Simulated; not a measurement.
# EuI2Pr2, r2SCAN +U: a self-consistent calculation at fixed positions

Program: an electronic-structure code (development build), plane waves with its own PAW datasets. The cell is a known structure type with other elements put in, then strained and with its atoms displaced. It was generated, and needn't be a real material.

## Input

Lengths are in Å, energies in eV and positions fractional. Keys for the starting density, mixing and convergence are left out.

```yaml
crystal:
  lattice:
    - [2.548406, 4.418715, 0.015042]
    - [-2.569789, 4.43106, -0.009904]
    - [0.043333, 0.005153, 8.82332]
  atoms:
    - { symbol: Eu, position: [0.008558, 0.993202, 0.995671] }
    - { symbol: I, position: [0.33544, 0.332966, 0.274789] }
    - { symbol: I, position: [0.669635, 0.669268, 0.719543] }
    - { symbol: Pr, position: [0.326711, 0.34582, 0.64091] }
    - { symbol: Pr, position: [0.647918, 0.663588, 0.357471] }
kpoints:
  mp_grid: { grid: [4, 4, 2], shift: [0.0, 0.0, 0.0] }
magnetization:
  spin_polarized: false
scf:
  occupations: { method: gaussian, width: 0.0393 }
hamiltonian:
  pseudopotentials: { kind: paw }
  xc: r2scan
  hubbard:
    projectors: all-electron-ortho-atomic
    sites:
      - { species: Eu, l: f, u_eff: 6.33 }
      - { species: Pr, l: f, u_eff: 2.64 }
basis:
  ecutwfc: 500
```

## Result

- Free energy: -37721.7813 eV per cell, -7544.3563 eV per atom (its zero depends on the PAW datasets)
- Energy extrapolated to zero smearing: -37721.7736 eV per cell
- Valence electrons: 77
- k-points at the start of the run: 20
- Spin: not polarised

Electrons near each atom are the smooth valence density's integral over a sphere (radii in Å: Eu 1.40, I 1.40, Pr 1.40). The spheres may overlap, only waves up to 11 Å⁻¹ are summed, and the values aren't ionic charges.

| Atom | Electrons |
|---|---|
| Eu 1 | 14.51 |
| I 2 | 15.19 |
| I 3 | 15.20 |
| Pr 4 | 10.46 |
| Pr 5 | 10.47 |

Eigenvalues of the Hubbard occupation matrices (for one spin):

- Eu 1 4f: 0.00 0.00 0.00 0.17 1.00 1.00 1.00
- Pr 4 4f: 0.01 0.01 0.01 0.01 0.02 0.05 0.99
- Pr 5 4f: 0.01 0.01 0.01 0.01 0.01 0.06 0.99

Long-wave Fourier components of the smooth valence density, as its integral over the cell times exp(-iG·r), in electrons:

| h k l | d, Å | Re | Im |
|---|---|---|---|
| 0 0 1 | 8.823 | -4.48 | 0.26 |
| 0 1 0 | 4.440 | -9.72 | 0.90 |
| 1 1 0 | 4.425 | -8.06 | -0.19 |
| 1 0 0 | 4.421 | -9.64 | -1.19 |
| 0 0 2 | 4.412 | -15.4 | -0.23 |
| 0 1 -1 | 3.979 | 30.0 | -0.22 |
| 1 0 1 | 3.967 | 7.93 | 0.98 |
| 1 1 1 | 3.957 | 27.8 | -0.31 |
| 0 1 1 | 3.953 | 7.82 | 0.22 |
| 1 1 -1 | 3.953 | 7.81 | 1.00 |
| 1 0 -1 | 3.938 | 29.6 | -2.11 |
| 0 1 -2 | 3.142 | 24.4 | -0.71 |
| 1 0 2 | 3.137 | 17.5 | -0.47 |
| 1 1 2 | 3.126 | 25.1 | 1.17 |

A later search on this cell and these settings reached a state 2.0 meV per atom lower, so the state above isn't the ground state.
